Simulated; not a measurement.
# EuSbO6Ba2, PBEsol +U: a self-consistent calculation at fixed positions

Program: an electronic-structure code (development build), plane waves with its own PAW datasets. The cell is a known structure type with other elements put in, at an estimated volume. It was generated, and needn't be a real material.

## Input

Lengths are in Å, energies in eV and positions fractional. Keys for the starting density, mixing and convergence are left out.

```yaml
crystal:
  lattice:
    - [0.0, 4.249977, 4.249977]
    - [4.249977, 0.0, 4.249977]
    - [4.249977, 4.249977, 0.0]
  atoms:
    - { symbol: Eu, position: [0.5, 0.5, 0.5] }
    - { symbol: Sb, position: [0.0, 0.0, 0.0] }
    - { symbol: O, position: [0.765, 0.235, 0.235] }
    - { symbol: O, position: [0.235, 0.765, 0.235] }
    - { symbol: O, position: [0.235, 0.765, 0.765] }
    - { symbol: O, position: [0.765, 0.235, 0.765] }
    - { symbol: O, position: [0.235, 0.235, 0.765] }
    - { symbol: O, position: [0.765, 0.765, 0.235] }
    - { symbol: Ba, position: [0.25, 0.25, 0.25] }
    - { symbol: Ba, position: [0.75, 0.75, 0.75] }
kpoints:
  mp_grid: { grid: [4, 4, 4], shift: [0.0, 0.0, 0.0] }
magnetization:
  spin_polarized: true
  magnetic_field: -2.27
scf:
  occupations: { method: cold, width: 0.1116 }
hamiltonian:
  pseudopotentials: { kind: paw }
  xc: pbesol
  hubbard:
    projectors: all-electron-ortho-atomic
    sites: [{ species: Eu, l: f, u: 6.67, j: 0.51 }]
basis:
  ecutwfc: 420
```

## Result

- Free energy: -30172.4950 eV per cell, -3017.2495 eV per atom (its zero depends on the PAW datasets)
- Energy extrapolated to zero smearing: -30172.4950 eV per cell
- Valence electrons: 88
- k-points at the start of the run: 36 (the crystal's symmetry wasn't imposed)
- Spin: collinear
- Total spin moment of the cell: about -6.0 μB

Electrons near each atom are the smooth valence density's integral over a sphere (radii in Å: Eu 1.40, Sb 1.40, O 0.95, Ba 1.40). The spheres may overlap, only waves up to 11 Å⁻¹ are summed, and the values aren't ionic charges. The spin moments are the program's own, from other spheres that don't overlap.

| Atom | Electrons | Spin moment, μB |
|---|---|---|
| Eu 1 | 14.93 | -5.83 |
| Sb 2 | 13.95 | 0.00 |
| O 3 | 5.69 | 0.01 |
| O 4 | 5.69 | 0.01 |
| O 5 | 5.69 | 0.01 |
| O 6 | 5.69 | 0.01 |
| O 7 | 5.69 | 0.01 |
| O 8 | 5.69 | 0.01 |
| Ba 9 | 7.35 | 0.00 |
| Ba 10 | 7.35 | 0.00 |

Eigenvalues of the Hubbard occupation matrices (spin up; spin down):

- Eu 1 4f: 0.00 0.01 0.01 0.01 0.01 0.01 0.02; 0.05 1.00 1.00 1.00 1.00 1.00 1.00

Long-wave Fourier components of the smooth valence density, as its integral over the cell times exp(-iG·r), in electrons:

| h k l | d, Å | Re | Im |
|---|---|---|---|
| 0 0 1 | 4.907 | 1.63 | 0.00 |
| 0 1 0 | 4.907 | 1.63 | 0.00 |
| 1 0 0 | 4.907 | 1.63 | 0.00 |
| 1 1 1 | 4.907 | 1.63 | 0.00 |
| 0 1 1 | 4.250 | 22.8 | 0.00 |
| 1 0 1 | 4.250 | 22.8 | 0.00 |
| 1 1 0 | 4.250 | 22.8 | 0.00 |
| 0 1 -1 | 3.005 | 16.4 | 0.00 |
| 1 0 -1 | 3.005 | 16.4 | 0.00 |
| 1 1 2 | 3.005 | 16.4 | 0.00 |
| 1 2 1 | 3.005 | 16.4 | 0.00 |
| 1 -1 0 | 3.005 | 16.4 | 0.00 |
| 2 1 1 | 3.005 | 16.4 | 0.00 |
| 0 1 2 | 2.563 | -1.25 | 0.00 |

This state isn't known to be the ground state.
